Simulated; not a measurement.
# Na2F2Bi2I4, PBE with spin-orbit coupling: a self-consistent calculation at fixed positions

Program: an electronic-structure code (development build), plane waves with its own PAW datasets. The cell is a known structure type with other elements put in, then strained and with its atoms displaced. It was generated, and needn't be a real material.

## Input

Lengths are in Å, energies in eV and positions fractional. Keys for the starting density, mixing and convergence are left out.

```yaml
crystal:
  lattice:
    - [4.41893, 0.013007, -0.03418]
    - [0.013007, 4.561169, -0.068627]
    - [-0.115754, -0.232413, 15.458889]
  atoms:
    - { symbol: Na, position: [0.296764, 0.275894, 0.11077] }
    - { symbol: Na, position: [0.795576, 0.694666, 0.887252] }
    - { symbol: F, position: [0.760947, 0.212003, 0.992314] }
    - { symbol: F, position: [0.248853, 0.680969, 0.980574] }
    - { symbol: Bi, position: [0.242483, 0.216205, 0.65138] }
    - { symbol: Bi, position: [0.808875, 0.72092, 0.360436] }
    - { symbol: I, position: [0.273325, 0.257612, 0.371589] }
    - { symbol: I, position: [0.78897, 0.73081, 0.615485] }
    - { symbol: I, position: [0.243309, 0.338818, 0.79455] }
    - { symbol: I, position: [0.755586, 0.766295, 0.194924] }
kpoints:
  mp_grid: { grid: [4, 4, 2], shift: [0.5, 0.5, 0.5] }
magnetization:
  noncollinear: true
  spin_orbit: true
scf:
  occupations: { method: fermi_dirac }
hamiltonian:
  pseudopotentials: { kind: paw_fr }
  xc: pbe
basis:
  ecutwfc: 420
```

## Result

- Free energy: -59529.6800 eV per cell, -5952.9680 eV per atom (its zero depends on the PAW datasets)
- Energy extrapolated to zero smearing: -59529.6190 eV per cell
- Valence electrons: 130
- k-points at the start of the run: 16
- Spin: spinor wavefunctions, with every site's spin moment under 0.01 μB

Electrons near each atom are the smooth valence density's integral over a sphere (radii in Å: Na 1.40, F 0.96, Bi 1.40, I 1.40). The spheres may overlap, only waves up to 11 Å⁻¹ are summed, and the values aren't ionic charges.

| Atom | Electrons |
|---|---|
| Na 1 | 8.10 |
| Na 2 | 8.17 |
| F 3 | 6.58 |
| F 4 | 6.59 |
| Bi 5 | 13.21 |
| Bi 6 | 12.93 |
| I 7 | 15.10 |
| I 8 | 15.10 |
| I 9 | 15.42 |
| I 10 | 15.18 |

Long-wave Fourier components of the smooth valence density, as its integral over the cell times exp(-iG·r), in electrons:

| h k l | d, Å | Re | Im |
|---|---|---|---|
| 0 0 1 | 15.452 | -3.94 | 1.29 |
| 0 0 2 | 7.726 | -13.9 | 1.31 |
| 0 0 3 | 5.151 | 22.6 | 1.01 |
| 0 1 0 | 4.560 | -12.6 | 1.15 |
| 1 0 0 | 4.418 | 7.08 | -0.94 |
| 0 1 -1 | 4.409 | -15.7 | 5.55 |
| 0 1 1 | 4.338 | 7.67 | -7.00 |
| 1 0 -1 | 4.265 | -17.3 | -3.66 |
| 1 0 1 | 4.231 | 11.3 | 3.89 |
| 0 1 -2 | 3.979 | -1.73 | 10.9 |
| 0 1 2 | 3.876 | 6.41 | -6.84 |
| 0 0 4 | 3.863 | -35.2 | 3.54 |
| 1 0 -2 | 3.861 | -7.43 | 1.82 |
| 1 0 2 | 3.811 | 5.91 | 6.80 |

This state isn't known to be the ground state.
